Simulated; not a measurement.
# Lu2O6B2, a composed functional: a self-consistent calculation at fixed positions

Program: an electronic-structure code (development build), plane waves with its own PAW datasets. The cell is a slab in vacuum. It was generated, and needn't be a real material.

## Input

Lengths are in Å, energies in eV and positions fractional. Keys for the starting density, mixing and convergence are left out.

```yaml
crystal:
  lattice:
    - [4.85301, 0.0, 0.0]
    - [2.454189, -4.247747, 0.0]
    - [0.0, 0.0, 13.804604]
  atoms:
    - { symbol: Lu, position: [0.78073, 0.75021, 0.238908] }
    - { symbol: Lu, position: [0.46024, 0.439744, 0.045525] }
    - { symbol: O, position: [0.415262, 0.823976, 0.145131] }
    - { symbol: O, position: [0.850812, 0.089879, 0.146897] }
    - { symbol: O, position: [0.127775, 0.385784, 0.145326] }
    - { symbol: O, position: [0.175591, 0.677215, 0.334774] }
    - { symbol: O, position: [0.727282, 0.402111, 0.333519] }
    - { symbol: O, position: [0.456454, 0.133698, 0.337496] }
    - { symbol: B, position: [0.120623, 0.105246, 0.144488] }
    - { symbol: B, position: [0.458527, 0.403569, 0.332122] }
kpoints:
  mp_grid: { grid: [4, 4, 1], shift: [0.0, 0.5, 0.0] }
magnetization:
  spin_polarized: false
scf:
  occupations: { method: gaussian, width: 0.0433 }
  lower_state_search: "off"
hamiltonian:
  pseudopotentials: { kind: paw }
  xc: { exchange: { b88: 0.29, pbe: 0.71 }, correlation: pbesol }
basis:
  ecutwfc: 420
```

## Result

- Free energy: -33248.2765 eV per cell, -3324.8276 eV per atom (its zero depends on the PAW datasets)
- Energy extrapolated to zero smearing: -33248.2718 eV per cell
- Valence electrons: 92
- k-points at the start of the run: 8
- Spin: not polarised

Electrons near each atom are the smooth valence density's integral over a sphere (radii in Å: Lu 1.40, O 0.95, B 1.15). The spheres may overlap, only waves up to 11 Å⁻¹ are summed, and the values aren't ionic charges.

| Atom | Electrons |
|---|---|
| Lu 1 | 23.17 |
| Lu 2 | 22.71 |
| O 3 | 5.91 |
| O 4 | 5.91 |
| O 5 | 5.90 |
| O 6 | 5.78 |
| O 7 | 5.83 |
| O 8 | 5.80 |
| B 9 | 5.26 |
| B 10 | 6.00 |

Long-wave Fourier components of the smooth valence density, as its integral over the cell times exp(-iG·r), in electrons:

| h k l | d, Å | Re | Im |
|---|---|---|---|
| 0 0 1 | 13.805 | 26.8 | -65.4 |
| 0 0 2 | 6.902 | -18.0 | -17.1 |
| 0 0 3 | 4.601 | 10.5 | -3.00 |
| 0 1 0 | 4.248 | -18.8 | 6.86 |
| 1 1 0 | 4.226 | 0.16 | 15.5 |
| 1 0 0 | 4.202 | -17.0 | 9.98 |
| 0 1 1 | 4.060 | 0.03 | 0.29 |
| 0 1 -1 | 4.060 | -25.7 | -11.3 |
| 1 1 1 | 4.041 | 19.7 | 17.8 |
| 1 1 -1 | 4.041 | 4.99 | -5.30 |
| 1 0 1 | 4.020 | 0.91 | -1.42 |
| 1 0 -1 | 4.020 | -27.5 | -7.81 |
| 0 1 2 | 3.618 | -14.2 | -20.2 |
| 0 1 -2 | 3.618 | -12.6 | -24.7 |

This state isn't known to be the ground state.
